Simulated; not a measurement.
# Cs4N8O2C2, r2SCAN: a self-consistent calculation at fixed positions

Program: an electronic-structure code (development build), plane waves with its own PAW datasets. The cell is a known structure type with other elements put in, at an estimated volume. It was generated, and needn't be a real material.

## Input

Lengths are in Å, energies in eV and positions fractional. Keys for the starting density, mixing and convergence are left out.

```yaml
crystal:
  lattice:
    - [6.230987, 0.0, 0.0]
    - [3.115494, -6.812856, 0.0]
    - [0.0, 0.0, -6.673904]
  atoms:
    - { symbol: Cs, position: [0.56461, 0.87078, 0.75] }
    - { symbol: Cs, position: [0.43539, 0.12922, 0.25] }
    - { symbol: "N", position: [0.114, 0.2166, 0.9481] }
    - { symbol: "N", position: [0.886, 0.7834, 0.4481] }
    - { symbol: "N", position: [0.3306, 0.7834, 0.0519] }
    - { symbol: "N", position: [0.6694, 0.2166, 0.5519] }
    - { symbol: "N", position: [0.886, 0.7834, 0.0519] }
    - { symbol: "N", position: [0.114, 0.2166, 0.5519] }
    - { symbol: "N", position: [0.6694, 0.2166, 0.9481] }
    - { symbol: "N", position: [0.3306, 0.7834, 0.4481] }
    - { symbol: Cs, position: [0.24244, 0.51512, 0.75] }
    - { symbol: Cs, position: [0.75756, 0.48488, 0.25] }
    - { symbol: O, position: [0.7729, 0.4542, 0.75] }
    - { symbol: O, position: [0.2271, 0.5458, 0.25] }
    - { symbol: C, position: [0.89406, 0.21188, 0.75] }
    - { symbol: C, position: [0.10594, 0.78812, 0.25] }
kpoints:
  mp_grid: { grid: [3, 3, 3], shift: [0.0, 0.0, 0.0] }
magnetization:
  spin_polarized: false
scf:
  occupations: { method: fermi_dirac }
  lower_state_search: "off"
hamiltonian:
  pseudopotentials: { kind: paw }
  xc: r2scan
basis:
  ecutwfc: 500
```

## Result

- Free energy: -27420.2895 eV per cell, -1713.7681 eV per atom (its zero depends on the PAW datasets)
- Energy extrapolated to zero smearing: -27419.9487 eV per cell
- Valence electrons: 96
- k-points at the start of the run: 8
- Spin: not polarised

Electrons near each atom are the smooth valence density's integral over a sphere (radii in Å: Cs 1.40, N 1.02, O 0.95, C 1.06). The spheres may overlap, only waves up to 11 Å⁻¹ are summed, and the values aren't ionic charges.

| Atom | Electrons |
|---|---|
| Cs 1 | 6.73 |
| Cs 2 | 6.73 |
| N 3 | 4.27 |
| N 4 | 4.27 |
| N 5 | 4.27 |
| N 6 | 4.27 |
| N 7 | 4.27 |
| N 8 | 4.27 |
| N 9 | 4.27 |
| N 10 | 4.27 |
| Cs 11 | 6.71 |
| Cs 12 | 6.71 |
| O 13 | 5.45 |
| O 14 | 5.45 |
| C 15 | 3.34 |
| C 16 | 3.34 |

Long-wave Fourier components of the smooth valence density, as its integral over the cell times exp(-iG·r), in electrons:

| h k l | d, Å | Re | Im |
|---|---|---|---|
| 0 1 0 | 6.813 | -5.92 | 0.00 |
| 1 0 0 | 5.667 | 0.41 | 0.00 |
| 1 1 0 | 5.667 | 0.41 | 0.00 |
| 0 1 1 | 4.768 | 10.3 | 0.00 |
| 0 1 -1 | 4.768 | -10.3 | 0.00 |
| 1 0 1 | 4.320 | -8.65 | 0.00 |
| 1 0 -1 | 4.320 | 8.65 | 0.00 |
| 1 1 1 | 4.320 | 8.65 | 0.00 |
| 1 1 -1 | 4.320 | -8.65 | 0.00 |
| 1 2 0 | 3.670 | -12.5 | 0.00 |
| 1 -1 0 | 3.670 | -12.5 | 0.00 |
| 0 2 0 | 3.406 | -15.0 | 0.00 |
| 0 0 2 | 3.337 | -5.74 | 0.00 |
| 1 2 1 | 3.216 | 10.0 | 0.00 |

This state isn't known to be the ground state.
